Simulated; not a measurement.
# PbNiF6, r2SCAN +U: a self-consistent calculation at fixed positions

Program: an electronic-structure code (development build), plane waves with its own PAW datasets. The cell matches entry 1527520 of the Crystallography Open Database, at 1.006 times its volume per atom.

## Input

Lengths are in Å, energies in eV and positions fractional. Keys for the starting density, mixing and convergence are left out.

```yaml
crystal:
  lattice:
    - [2.61062954, 1.50725022, 4.67675491]
    - [-2.61062954, 1.50725022, 4.67675491]
    - [0.0, -3.01449042, 4.67675491]
  atoms:
    - { symbol: Pb, position: [0.5, 0.5, 0.5] }
    - { symbol: Ni, position: [0.0, 0.0, 0.0], spin: 2.0 }
    - { symbol: F, position: [0.239, 0.619, 0.902] }
    - { symbol: F, position: [0.902, 0.239, 0.619] }
    - { symbol: F, position: [0.619, 0.902, 0.239] }
    - { symbol: F, position: [0.761, 0.381, 0.098] }
    - { symbol: F, position: [0.098, 0.761, 0.381] }
    - { symbol: F, position: [0.381, 0.098, 0.761] }
kpoints:
  mp_grid: { grid: [4, 4, 4], shift: [0.5, 0.5, 0.5] }
magnetization:
  spin_polarized: true
scf:
  occupations: { method: cold, width: 0.0778 }
  lower_state_search: "off"
hamiltonian:
  pseudopotentials: { kind: paw }
  xc: r2scan
  hubbard:
    projectors: all-electron-ortho-atomic
    sites: [{ species: Ni, l: d, u_eff: 2.39 }]
basis:
  ecutwfc: 500
```

## Result

- Free energy: -22624.2038 eV per cell, -2828.0255 eV per atom (its zero depends on the PAW datasets)
- Energy extrapolated to zero smearing: -22624.2038 eV per cell
- Valence electrons: 74
- k-points at the start of the run: 12
- Spin: collinear
- Total spin moment of the cell: about 2.0 μB

Electrons near each atom are the smooth valence density's integral over a sphere (radii in Å: Pb 1.40, Ni 1.38, F 0.96). The spheres may overlap, only waves up to 11 Å⁻¹ are summed, and the values aren't ionic charges. The spin moments are the program's own, from other spheres that don't overlap.

| Atom | Electrons | Spin moment, μB |
|---|---|---|
| Pb 1 | 11.96 | 0.01 |
| Ni 2 | 17.71 | 1.73 |
| F 3 | 6.72 | 0.03 |
| F 4 | 6.72 | 0.03 |
| F 5 | 6.72 | 0.03 |
| F 6 | 6.72 | 0.03 |
| F 7 | 6.72 | 0.03 |
| F 8 | 6.72 | 0.03 |

Eigenvalues of the Hubbard occupation matrices (spin up; spin down):

- Ni 2 3d: 0.98 0.98 1.00 1.00 1.00; 0.10 0.10 0.99 0.99 1.00

Long-wave Fourier components of the smooth valence density, as its integral over the cell times exp(-iG·r), in electrons:

| h k l | d, Å | Re | Im |
|---|---|---|---|
| 1 1 1 | 4.677 | 7.81 | 0.00 |
| 0 0 1 | 4.304 | 7.44 | 0.00 |
| 0 1 0 | 4.304 | 7.44 | 0.00 |
| 1 0 0 | 4.304 | 7.44 | 0.00 |
| 0 1 1 | 3.801 | 26.7 | 0.00 |
| 1 0 1 | 3.801 | 26.7 | 0.00 |
| 1 1 0 | 3.801 | 26.7 | 0.00 |
| 1 1 2 | 2.772 | 17.0 | 0.00 |
| 1 2 1 | 2.772 | 17.0 | 0.00 |
| 2 1 1 | 2.772 | 17.0 | 0.00 |
| 1 -1 0 | 2.611 | 4.28 | 0.00 |
| 0 1 -1 | 2.611 | 4.28 | 0.00 |
| 1 0 -1 | 2.611 | 4.28 | 0.00 |
| 1 2 2 | 2.384 | 5.00 | 0.00 |

This state isn't known to be the ground state.
